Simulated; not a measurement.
# GeRbHg3, r2SCAN: a self-consistent calculation at fixed positions

Program: an electronic-structure code (development build), plane waves with its own PAW datasets. The cell is a known structure type with other elements put in, at an estimated volume. It was generated, and needn't be a real material.

## Input

Lengths are in Å, energies in eV and positions fractional. Keys for the starting density, mixing and convergence are left out.

```yaml
crystal:
  lattice:
    - [5.328031, 0.0, 0.0]
    - [0.0, 5.328031, 0.0]
    - [0.0, 0.0, 5.328031]
  atoms:
    - { symbol: Ge, position: [0.0, 0.0, 0.0] }
    - { symbol: Rb, position: [0.5, 0.5, 0.5] }
    - { symbol: Hg, position: [0.5, 0.0, 0.0] }
    - { symbol: Hg, position: [0.0, 0.5, 0.0] }
    - { symbol: Hg, position: [0.0, 0.0, 0.5] }
kpoints:
  mp_grid: { grid: [4, 4, 4], shift: [0.0, 0.0, 0.0] }
magnetization:
  spin_polarized: false
scf:
  occupations: { method: fermi_dirac }
  lower_state_search: "off"
hamiltonian:
  pseudopotentials: { kind: paw }
  xc: r2scan
basis:
  ecutwfc: 500
```

## Result

- Free energy: -49064.3918 eV per cell, -9812.8784 eV per atom (its zero depends on the PAW datasets)
- Energy extrapolated to zero smearing: -49064.3460 eV per cell
- Valence electrons: 83
- k-points at the start of the run: 10
- Spin: not polarised

Electrons near each atom are the smooth valence density's integral over a sphere (radii in Å: Ge 1.40, Rb 1.40, Hg 1.40). The spheres may overlap, only waves up to 11 Å⁻¹ are summed, and the values aren't ionic charges.

| Atom | Electrons |
|---|---|
| Ge 1 | 12.96 |
| Rb 2 | 7.48 |
| Hg 3 | 18.61 |
| Hg 4 | 18.61 |
| Hg 5 | 18.61 |

Long-wave Fourier components of the smooth valence density, as its integral over the cell times exp(-iG·r), in electrons:

| h k l | d, Å | Re | Im |
|---|---|---|---|
| 0 0 1 | 5.328 | 22.5 | 0.00 |
| 0 1 0 | 5.328 | 22.5 | 0.00 |
| 1 0 0 | 5.328 | 22.5 | 0.00 |
| 0 1 1 | 3.768 | 1.40 | 0.00 |
| 0 1 -1 | 3.768 | 1.40 | 0.00 |
| 1 0 1 | 3.768 | 1.40 | 0.00 |
| 1 0 -1 | 3.768 | 1.40 | 0.00 |
| 1 1 0 | 3.768 | 1.40 | 0.00 |
| 1 -1 0 | 3.768 | 1.40 | 0.00 |
| 1 1 1 | 3.076 | -32.8 | 0.00 |
| 1 1 -1 | 3.076 | -32.8 | 0.00 |
| 1 -1 1 | 3.076 | -32.8 | 0.00 |
| 1 -1 -1 | 3.076 | -32.8 | 0.00 |
| 0 0 2 | 2.664 | 46.1 | 0.00 |

This state isn't known to be the ground state.
